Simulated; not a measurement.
# Li2Cu4S8Rb2, a composed functional: a self-consistent calculation at fixed positions

Program: an electronic-structure code (development build), plane waves with its own PAW datasets. The cell is a known structure type with other elements put in, at an estimated volume. It was generated, and needn't be a real material.

## Input

Lengths are in Å, energies in eV and positions fractional. Keys for the starting density, mixing and convergence are left out.

```yaml
crystal:
  lattice:
    - [-7.40363029, 0.0, 0.0]
    - [0.0, 0.0, 5.42886052]
    - [0.0, 9.12014509, 2.71443076]
  atoms:
    - { symbol: Li, position: [0.75, 0.49472, 0.21776] }
    - { symbol: Li, position: [0.25, 0.71248, 0.78224] }
    - { symbol: Cu, position: [0.0, 0.6253, 0.0] }
    - { symbol: Cu, position: [0.5, 0.6253, 0.0] }
    - { symbol: Cu, position: [0.75, 0.99717, 0.21146] }
    - { symbol: Cu, position: [0.25, 0.20863, 0.78854] }
    - { symbol: S, position: [0.75, 0.1628, 0.408] }
    - { symbol: S, position: [0.25, 0.5708, 0.592] }
    - { symbol: S, position: [0.9924, 0.72653, 0.21834] }
    - { symbol: S, position: [0.0076, 0.94487, 0.78166] }
    - { symbol: S, position: [0.5076, 0.72653, 0.21834] }
    - { symbol: S, position: [0.4924, 0.94487, 0.78166] }
    - { symbol: S, position: [0.75, 0.3633, 0.0152] }
    - { symbol: S, position: [0.25, 0.3785, 0.9848] }
    - { symbol: Rb, position: [0.25, 0.17276, 0.36448] }
    - { symbol: Rb, position: [0.75, 0.53724, 0.63552] }
kpoints:
  mp_grid: { grid: [3, 4, 2], shift: [0.5, 0.0, 0.5] }
magnetization:
  spin_polarized: false
scf:
  occupations: { method: fermi_dirac, width: 0.0282 }
  lower_state_search: "off"
hamiltonian:
  pseudopotentials: { kind: paw }
  xc: { exchange: slater, correlation: lda }
basis:
  ecutwfc: 420
```

## Result

- Free energy: -39928.7300 eV per cell, -2495.5456 eV per atom (its zero depends on the PAW datasets)
- Energy extrapolated to zero smearing: -39928.7132 eV per cell
- Valence electrons: 148
- k-points at the start of the run: 8
- Spin: not polarised

Electrons near each atom are the smooth valence density's integral over a sphere (radii in Å: Li 1.40, Cu 1.40, S 1.32, Rb 1.40). The spheres may overlap, only waves up to 11 Å⁻¹ are summed, and the values aren't ionic charges.

| Atom | Electrons |
|---|---|
| Li 1 | 3.84 |
| Li 2 | 3.84 |
| Cu 3 | 18.73 |
| Cu 4 | 18.73 |
| Cu 5 | 18.71 |
| Cu 6 | 18.71 |
| S 7 | 5.12 |
| S 8 | 5.12 |
| S 9 | 5.19 |
| S 10 | 5.19 |
| S 11 | 5.19 |
| S 12 | 5.19 |
| S 13 | 5.26 |
| S 14 | 5.26 |
| Rb 15 | 7.42 |
| Rb 16 | 7.42 |

Long-wave Fourier components of the smooth valence density, as its integral over the cell times exp(-iG·r), in electrons:

| h k l | d, Å | Re | Im |
|---|---|---|---|
| 0 0 1 | 9.120 | 42.0 | 0.00 |
| 1 0 1 | 5.748 | 35.4 | 0.00 |
| 1 0 -1 | 5.748 | -35.4 | 0.00 |
| 0 1 0 | 5.203 | -9.72 | 9.62 |
| 0 1 1 | 5.203 | -9.72 | 9.62 |
| 0 0 2 | 4.560 | -5.92 | 0.00 |
| 1 1 0 | 4.257 | -15.1 | 7.60 |
| 1 1 1 | 4.257 | 15.1 | -7.60 |
| 1 -1 0 | 4.257 | 15.1 | 7.60 |
| 1 -1 -1 | 4.257 | -15.1 | -7.60 |
| 0 1 2 | 4.050 | -29.9 | 30.8 |
| 0 1 -1 | 4.050 | -29.9 | 30.8 |
| 1 0 2 | 3.883 | 22.2 | 0.00 |
| 1 0 -2 | 3.883 | -22.2 | 0.00 |

This state isn't known to be the ground state.
